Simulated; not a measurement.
# Ba2Ti2O6, PBE +U: a self-consistent calculation at fixed positions

Program: an electronic-structure code (development build), plane waves with its own PAW datasets. The cell matches entry 1559963 of the Crystallography Open Database, at 1.048 times its volume per atom.

## Input

Lengths are in Å, energies in eV and positions fractional. Keys for the starting density, mixing and convergence are left out.

```yaml
crystal:
  lattice:
    - [4.09830565, 4.09830565, 0.0]
    - [0.0, 4.09830565, 4.09830565]
    - [4.09830565, 0.0, 4.09830565]
  atoms:
    - { symbol: Ba, position: [0.0, 0.0, 0.0] }
    - { symbol: Ba, position: [0.5, 0.5, 0.5] }
    - { symbol: Ti, position: [0.25, 0.25, 0.25] }
    - { symbol: Ti, position: [0.75, 0.75, 0.75] }
    - { symbol: O, position: [0.0, 0.5, 0.5] }
    - { symbol: O, position: [0.5, 0.0, 0.0] }
    - { symbol: O, position: [0.0, 0.5, 0.0] }
    - { symbol: O, position: [0.5, 0.0, 0.5] }
    - { symbol: O, position: [0.0, 0.0, 0.5] }
    - { symbol: O, position: [0.5, 0.5, 0.0] }
kpoints:
  mp_grid: { grid: [4, 4, 4], shift: [0.0, 0.0, 0.0] }
magnetization:
  spin_polarized: true
scf:
  occupations: { method: fermi_dirac }
hamiltonian:
  pseudopotentials: { kind: paw }
  xc: pbe
  hubbard:
    projectors: all-electron-ortho-atomic
    sites:
      - { species: Ti, l: d, u_eff: 4.24 }
      - { species: O, l: p, u_eff: 3.13 }
basis:
  ecutwfc: 420
```

## Result

- Free energy: -20304.9768 eV per cell, -2030.4977 eV per atom (its zero depends on the PAW datasets)
- Energy extrapolated to zero smearing: -20304.9768 eV per cell
- Valence electrons: 80
- k-points at the start of the run: 8
- Spin: collinear, with every site's spin moment under 0.01 μB

Electrons near each atom are the smooth valence density's integral over a sphere (radii in Å: Ba 1.40, Ti 1.40, O 0.95). The spheres may overlap, only waves up to 11 Å⁻¹ are summed, and the values aren't ionic charges.

| Atom | Electrons |
|---|---|
| Ba 1 | 7.39 |
| Ba 2 | 7.39 |
| Ti 3 | 11.15 |
| Ti 4 | 11.15 |
| O 5 | 5.72 |
| O 6 | 5.72 |
| O 7 | 5.72 |
| O 8 | 5.72 |
| O 9 | 5.72 |
| O 10 | 5.72 |

Long-wave Fourier components of the smooth valence density, as its integral over the cell times exp(-iG·r), in electrons:

| h k l | d, Å | Re | Im |
|---|---|---|---|
| 0 1 1 | 4.098 | -16.9 | 0.00 |
| 1 0 1 | 4.098 | -16.9 | 0.00 |
| 1 1 0 | 4.098 | -16.9 | 0.00 |
| 0 1 -1 | 2.898 | 11.1 | 0.00 |
| 1 0 -1 | 2.898 | 11.1 | 0.00 |
| 1 1 2 | 2.898 | 11.1 | 0.00 |
| 1 2 1 | 2.898 | 11.1 | 0.00 |
| 1 -1 0 | 2.898 | 11.1 | 0.00 |
| 2 1 1 | 2.898 | 11.1 | 0.00 |
| 0 0 2 | 2.366 | 15.0 | 0.00 |
| 0 2 0 | 2.366 | 15.0 | 0.00 |
| 2 0 0 | 2.366 | 15.0 | 0.00 |
| 2 2 2 | 2.366 | 15.0 | 0.00 |
| 0 2 2 | 2.049 | 30.8 | 0.00 |

This state isn't known to be the ground state.
